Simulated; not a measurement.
# Ag4Tm2Y2, PBE: a self-consistent calculation at fixed positions

Program: an electronic-structure code (development build), plane waves with its own PAW datasets. The cell is disordered. It was generated, and needn't be a real material.

## Input

Lengths are in Å, energies in eV and positions fractional. Keys for the starting density, mixing and convergence are left out.

```yaml
crystal:
  lattice:
    - [6.147588, -0.971466, -0.446352]
    - [1.102794, 4.987278, -0.019156]
    - [-0.246799, 0.435886, 5.790204]
  atoms:
    - { symbol: Ag, position: [0.850296, 0.365918, 0.677957] }
    - { symbol: Ag, position: [0.587689, 0.855966, 0.378393] }
    - { symbol: Ag, position: [0.504831, 0.362359, 0.377106] }
    - { symbol: Ag, position: [0.059959, 0.796307, 0.579317] }
    - { symbol: Tm, position: [0.913368, 0.304518, 0.204858] }
    - { symbol: Tm, position: [0.656892, 0.77861, 0.90925] }
    - { symbol: "Y", position: [0.177082, 0.791089, 0.116338] }
    - { symbol: "Y", position: [0.305234, 0.240572, 0.783419] }
kpoints:
  mp_grid: { grid: [3, 4, 3], shift: [0.0, 0.5, 0.0] }
magnetization:
  spin_polarized: false
scf:
  occupations: { method: fermi_dirac }
  lower_state_search: "off"
hamiltonian:
  pseudopotentials: { kind: paw }
  xc: pbe
basis:
  ecutwfc: 420
```

## Result

- Free energy: -63881.6795 eV per cell, -7985.2099 eV per atom (its zero depends on the PAW datasets)
- Energy extrapolated to zero smearing: -63881.2833 eV per cell
- Valence electrons: 144
- k-points at the start of the run: 18
- Spin: not polarised

Electrons near each atom are the smooth valence density's integral over a sphere (radii in Å: Ag 1.40, Tm 1.40, Y 1.40). The spheres may overlap, only waves up to 11 Å⁻¹ are summed, and the values aren't ionic charges.

| Atom | Electrons |
|---|---|
| Ag 1 | 18.22 |
| Ag 2 | 18.20 |
| Ag 3 | 18.26 |
| Ag 4 | 18.12 |
| Tm 5 | 20.98 |
| Tm 6 | 20.97 |
| Y 7 | 9.04 |
| Y 8 | 8.94 |

Long-wave Fourier components of the smooth valence density, as its integral over the cell times exp(-iG·r), in electrons:

| h k l | d, Å | Re | Im |
|---|---|---|---|
| 1 0 0 | 6.176 | 1.49 | 28.4 |
| 0 0 1 | 5.753 | -15.4 | -6.07 |
| 0 1 0 | 5.086 | -7.21 | 4.49 |
| 1 0 -1 | 4.510 | 1.04 | -6.83 |
| 1 1 0 | 4.067 | -4.45 | -18.7 |
| 1 0 1 | 3.962 | 2.10 | 12.2 |
| 0 1 1 | 3.947 | -8.16 | 5.97 |
| 1 -1 0 | 3.799 | -8.24 | 3.66 |
| 0 1 -1 | 3.687 | 14.5 | 5.09 |
| 1 -1 -1 | 3.380 | -6.93 | 10.1 |
| 1 1 -1 | 3.369 | -12.6 | -4.58 |
| 1 1 1 | 3.275 | -17.1 | -27.7 |
| 2 0 0 | 3.088 | 17.9 | -10.1 |
| 1 -1 1 | 2.996 | 18.3 | 27.4 |

This state isn't known to be the ground state.
